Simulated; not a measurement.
# B8Os6Nb2, r2SCAN: a self-consistent calculation at fixed positions

Program: an electronic-structure code (development build), plane waves with its own PAW datasets. The cell is a known structure type with other elements put in, at an estimated volume. It was generated, and needn't be a real material.

## Input

Lengths are in Å, energies in eV and positions fractional. Keys for the starting density, mixing and convergence are left out.

```yaml
crystal:
  lattice:
    - [2.887854, 0.0, 0.0]
    - [1.443927, -5.773652, 0.0]
    - [0.0, 0.0, -9.611171]
  atoms:
    - { symbol: B, position: [0.646, 0.708, 0.75] }
    - { symbol: B, position: [0.354, 0.292, 0.25] }
    - { symbol: Os, position: [0.2014, 0.5972, 0.3918] }
    - { symbol: Os, position: [0.7986, 0.4028, 0.8918] }
    - { symbol: Os, position: [0.7986, 0.4028, 0.6082] }
    - { symbol: Os, position: [0.2014, 0.5972, 0.1082] }
    - { symbol: B, position: [0.368, 0.264, 0.75] }
    - { symbol: B, position: [0.632, 0.736, 0.25] }
    - { symbol: Nb, position: [0.5, 0.0, 0.0] }
    - { symbol: Nb, position: [0.5, 0.0, 0.5] }
    - { symbol: B, position: [0.153, 0.694, 0.892] }
    - { symbol: B, position: [0.847, 0.306, 0.392] }
    - { symbol: B, position: [0.847, 0.306, 0.108] }
    - { symbol: B, position: [0.153, 0.694, 0.608] }
    - { symbol: Os, position: [0.0106, 0.9788, 0.75] }
    - { symbol: Os, position: [0.9894, 0.0212, 0.25] }
kpoints:
  mp_grid: { grid: [6, 3, 2], shift: [0.5, 0.5, 0.0] }
magnetization:
  spin_polarized: false
scf:
  occupations: { method: fermi_dirac }
  lower_state_search: "off"
hamiltonian:
  pseudopotentials: { kind: paw }
  xc: r2scan
basis:
  ecutwfc: 500
```

## Result

- Free energy: -78768.9990 eV per cell, -4923.0624 eV per atom (its zero depends on the PAW datasets)
- Energy extrapolated to zero smearing: -78768.8712 eV per cell
- Valence electrons: 146
- k-points at the start of the run: 18
- Spin: not polarised

Electrons near each atom are the smooth valence density's integral over a sphere (radii in Å: B 1.15, Os 1.40, Nb 1.40). The spheres may overlap, only waves up to 11 Å⁻¹ are summed, and the values aren't ionic charges.

| Atom | Electrons |
|---|---|
| B 1 | 3.43 |
| B 2 | 3.43 |
| Os 3 | 15.58 |
| Os 4 | 15.58 |
| Os 5 | 15.58 |
| Os 6 | 15.58 |
| B 7 | 3.55 |
| B 8 | 3.55 |
| Nb 9 | 11.55 |
| Nb 10 | 11.55 |
| B 11 | 3.38 |
| B 12 | 3.38 |
| B 13 | 3.38 |
| B 14 | 3.38 |
| Os 15 | 15.73 |
| Os 16 | 15.73 |

Long-wave Fourier components of the smooth valence density, as its integral over the cell times exp(-iG·r), in electrons:

| h k l | d, Å | Re | Im |
|---|---|---|---|
| 0 1 0 | 5.774 | -1.24 | 0.00 |
| 0 1 1 | 4.949 | 9.96 | 0.00 |
| 0 1 -1 | 4.949 | -9.96 | 0.00 |
| 0 0 2 | 4.806 | -1.92 | 0.00 |
| 0 1 2 | 3.694 | -11.7 | 0.00 |
| 0 1 -2 | 3.694 | -11.7 | 0.00 |
| 0 2 0 | 2.887 | 33.1 | 0.00 |
| 1 0 0 | 2.802 | 14.5 | 0.00 |
| 1 1 0 | 2.802 | 14.5 | 0.00 |
| 0 1 3 | 2.801 | 15.3 | 0.00 |
| 0 1 -3 | 2.801 | -15.3 | 0.00 |
| 0 2 1 | 2.765 | -21.5 | 0.00 |
| 0 2 -1 | 2.765 | 21.5 | 0.00 |
| 1 0 1 | 2.690 | -16.0 | 0.00 |

This state isn't known to be the ground state.
